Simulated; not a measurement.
# Mg2O2, PBE: a self-consistent calculation at fixed positions

Program: an electronic-structure code (development build), plane waves with its own PAW datasets. The cell is disordered. It was generated, and needn't be a real material.

## Input

Lengths are in Å, energies in eV and positions fractional. Keys for the starting density, mixing and convergence are left out.

```yaml
crystal:
  lattice:
    - [3.775718, -0.289265, -0.633003]
    - [-0.151201, 3.417536, 0.757844]
    - [0.536797, 0.042682, 3.411627]
  atoms:
    - { symbol: Mg, position: [0.806811, 0.305096, 0.077174] }
    - { symbol: Mg, position: [0.344678, 0.679018, 0.298528] }
    - { symbol: O, position: [0.294521, 0.280361, 0.875033] }
    - { symbol: O, position: [0.541119, 0.076576, 0.631472] }
kpoints:
  mp_grid: { grid: [5, 5, 5], shift: [0.5, 0.0, 0.5] }
magnetization:
  spin_polarized: false
scf:
  occupations: { method: cold, width: 0.096 }
  lower_state_search: "off"
hamiltonian:
  pseudopotentials: { kind: paw }
  xc: pbe
basis:
  ecutwfc: 420
```

## Result

- Free energy: -4980.4255 eV per cell, -1245.1064 eV per atom (its zero depends on the PAW datasets)
- Energy extrapolated to zero smearing: -4980.4256 eV per cell
- Valence electrons: 32
- k-points at the start of the run: 63
- Spin: not polarised

Electrons near each atom are the smooth valence density's integral over a sphere (radii in Å: Mg 1.40, O 0.95). The spheres may overlap, only waves up to 11 Å⁻¹ are summed, and the values aren't ionic charges.

| Atom | Electrons |
|---|---|
| Mg 1 | 9.63 |
| Mg 2 | 9.38 |
| O 3 | 5.72 |
| O 4 | 5.69 |

Long-wave Fourier components of the smooth valence density, as its integral over the cell times exp(-iG·r), in electrons:

| h k l | d, Å | Re | Im |
|---|---|---|---|
| 1 0 0 | 3.794 | -7.79 | -2.62 |
| 0 1 0 | 3.379 | -2.44 | -7.12 |
| 0 0 1 | 3.369 | 4.50 | -3.78 |
| 1 -1 0 | 2.740 | -10.2 | 4.78 |
| 0 1 1 | 2.701 | 2.82 | -3.10 |
| 1 0 1 | 2.549 | 4.58 | 2.60 |
| 1 0 -1 | 2.491 | 5.35 | 4.66 |
| 1 1 0 | 2.351 | 5.17 | -0.90 |
| 1 -1 -1 | 2.317 | -5.39 | -7.14 |
| 0 1 -1 | 2.160 | -9.39 | -13.1 |
| 1 1 1 | 2.100 | -3.34 | -14.8 |
| 1 -1 1 | 1.975 | 5.09 | 4.22 |
| 2 0 0 | 1.897 | -6.23 | 8.86 |
| 1 1 -1 | 1.792 | 6.08 | 6.66 |

This state isn't known to be the ground state.
